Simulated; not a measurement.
# O10Se2Pb4, PBE: a self-consistent calculation at fixed positions

Program: an electronic-structure code (development build), plane waves with its own PAW datasets. The cell is a slab in vacuum. It was generated, and needn't be a real material.

## Input

Lengths are in Å, energies in eV and positions fractional. Keys for the starting density, mixing and convergence are left out.

```yaml
crystal:
  lattice:
    - [7.647503, 0.0, 0.0]
    - [3.048483, 6.248436, 0.0]
    - [0.0, 0.0, 22.05198633]
  atoms:
    - { symbol: O, position: [0.961529, 0.010805, 0.40989477] }
    - { symbol: O, position: [0.792114, 0.090642, 0.53084519] }
    - { symbol: O, position: [0.227583, 0.793464, 0.52155854] }
    - { symbol: O, position: [0.520401, 0.312655, 0.41936861] }
    - { symbol: Se, position: [0.424803, 0.755166, 0.54797579] }
    - { symbol: Se, position: [0.314541, 0.348722, 0.39073876] }
    - { symbol: Pb, position: [0.9229, 0.782745, 0.47603541] }
    - { symbol: Pb, position: [0.840357, 0.310479, 0.46086677] }
    - { symbol: O, position: [0.881999, 0.706776, 0.6145472] }
    - { symbol: O, position: [0.538929, 0.532019, 0.56604234] }
    - { symbol: O, position: [0.400458, 0.884924, 0.60650665] }
    - { symbol: O, position: [0.20417, 0.280861, 0.43486933] }
    - { symbol: O, position: [0.019431, 0.353692, 0.5728266] }
    - { symbol: O, position: [0.532329, 0.83019, 0.50461591] }
    - { symbol: Pb, position: [0.283647, 0.897053, 0.38545281] }
    - { symbol: Pb, position: [0.459244, 0.214214, 0.55523859] }
kpoints:
  mp_grid: { grid: [3, 3, 1], shift: [0.5, 0.5, 0.0] }
magnetization:
  spin_polarized: false
scf:
  occupations: { method: fermi_dirac }
  lower_state_search: "off"
hamiltonian:
  pseudopotentials: { kind: paw }
  xc: pbe
efield:
  axis: 3
  dipole_correction: true
basis:
  ecutwfc: 420
```

## Result

- Free energy: -64213.6720 eV per cell, -4013.3545 eV per atom (its zero depends on the PAW datasets)
- Energy extrapolated to zero smearing: -64213.4686 eV per cell
- Valence electrons: 148
- k-points at the start of the run: 5
- Spin: not polarised

Electrons near each atom are the smooth valence density's integral over a sphere (radii in Å: O 0.95, Se 1.40, Pb 1.40). The spheres may overlap, only waves up to 11 Å⁻¹ are summed, and the values aren't ionic charges.

| Atom | Electrons |
|---|---|
| O 1 | 5.60 |
| O 2 | 5.52 |
| O 3 | 5.97 |
| O 4 | 5.79 |
| Se 5 | 21.05 |
| Se 6 | 17.40 |
| Pb 7 | 11.86 |
| Pb 8 | 11.90 |
| O 9 | 5.08 |
| O 10 | 6.11 |
| O 11 | 5.91 |
| O 12 | 6.01 |
| O 13 | 5.15 |
| O 14 | 6.04 |
| Pb 15 | 11.78 |
| Pb 16 | 11.71 |

Long-wave Fourier components of the smooth valence density, as its integral over the cell times exp(-iG·r), in electrons:

| h k l | d, Å | Re | Im |
|---|---|---|---|
| 0 0 1 | 22.052 | -131 | -8.57 |
| 0 0 2 | 11.026 | 88.0 | 10.9 |
| 0 0 3 | 7.351 | -36.2 | -4.63 |
| 1 0 0 | 6.873 | -17.4 | -19.9 |
| 1 0 1 | 6.562 | 3.16 | 8.01 |
| 1 0 -1 | 6.562 | 26.8 | 20.0 |
| 0 1 0 | 6.248 | 7.38 | 0.82 |
| 1 1 0 | 6.159 | 5.96 | -4.15 |
| 0 1 1 | 6.012 | -20.2 | -2.97 |
| 0 1 -1 | 6.012 | 7.27 | 0.25 |
| 1 1 1 | 5.932 | 0.41 | -0.09 |
| 1 1 -1 | 5.932 | -14.0 | 7.82 |
| 1 0 2 | 5.833 | 7.07 | 13.5 |
| 1 0 -2 | 5.833 | -24.4 | -12.5 |

This state isn't known to be the ground state.
